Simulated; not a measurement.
# Te4CdMg2, PBE: a self-consistent calculation at fixed positions

Program: an electronic-structure code (development build), plane waves with its own PAW datasets. The cell is a known structure type with other elements put in, at an estimated volume. It was generated, and needn't be a real material.

## Input

Lengths are in Å, energies in eV and positions fractional. Keys for the starting density, mixing and convergence are left out.

```yaml
crystal:
  lattice:
    - [0.0, 6.045968, 0.0]
    - [6.045968, 0.0, 0.0]
    - [3.022984, 3.022984, -6.140515]
  atoms:
    - { symbol: Te, position: [0.375, 0.375, 0.75] }
    - { symbol: Te, position: [0.625, 0.125, 0.25] }
    - { symbol: Te, position: [0.875, 0.875, 0.75] }
    - { symbol: Te, position: [0.125, 0.625, 0.25] }
    - { symbol: Cd, position: [0.0, 0.0, 0.0] }
    - { symbol: Mg, position: [0.75, 0.25, 0.5] }
    - { symbol: Mg, position: [0.5, 0.5, 0.0] }
kpoints:
  mp_grid: { grid: [4, 4, 3], shift: [0.0, 0.0, 0.5] }
magnetization:
  spin_polarized: false
scf:
  occupations: { method: fermi_dirac, width: 0.0791 }
  lower_state_search: "off"
hamiltonian:
  pseudopotentials: { kind: paw }
  xc: pbe
basis:
  ecutwfc: 420
```

## Result

- Free energy: -40023.4000 eV per cell, -5717.6286 eV per atom (its zero depends on the PAW datasets)
- Energy extrapolated to zero smearing: -40023.3353 eV per cell
- Valence electrons: 104
- k-points at the start of the run: 26
- Spin: not polarised

Electrons near each atom are the smooth valence density's integral over a sphere (radii in Å: Te 1.40, Cd 1.40, Mg 1.40). The spheres may overlap, only waves up to 11 Å⁻¹ are summed, and the values aren't ionic charges.

| Atom | Electrons |
|---|---|
| Te 1 | 14.22 |
| Te 2 | 14.22 |
| Te 3 | 14.22 |
| Te 4 | 14.23 |
| Cd 5 | 18.99 |
| Mg 6 | 9.18 |
| Mg 7 | 9.18 |

Long-wave Fourier components of the smooth valence density, as its integral over the cell times exp(-iG·r), in electrons:

| h k l | d, Å | Re | Im |
|---|---|---|---|
| 0 0 1 | 6.141 | 17.9 | 0.00 |
| 0 1 0 | 5.424 | 8.72 | -8.63 |
| 0 1 1 | 5.424 | 8.72 | 8.63 |
| 1 0 0 | 5.424 | 8.72 | 8.63 |
| 1 0 1 | 5.424 | 8.72 | -8.63 |
| 1 1 1 | 4.275 | 16.0 | 0.00 |
| 1 -1 0 | 4.275 | 16.0 | 0.00 |
| 1 1 0 | 3.509 | 29.8 | 42.6 |
| 1 1 2 | 3.509 | 29.8 | -42.6 |
| 1 -1 1 | 3.509 | 29.8 | 42.6 |
| 1 -1 -1 | 3.509 | 29.8 | -42.6 |
| 0 1 2 | 3.390 | 7.00 | -7.40 |
| 0 1 -1 | 3.390 | 7.00 | 7.40 |
| 1 0 2 | 3.390 | 7.00 | 7.40 |

This state isn't known to be the ground state.
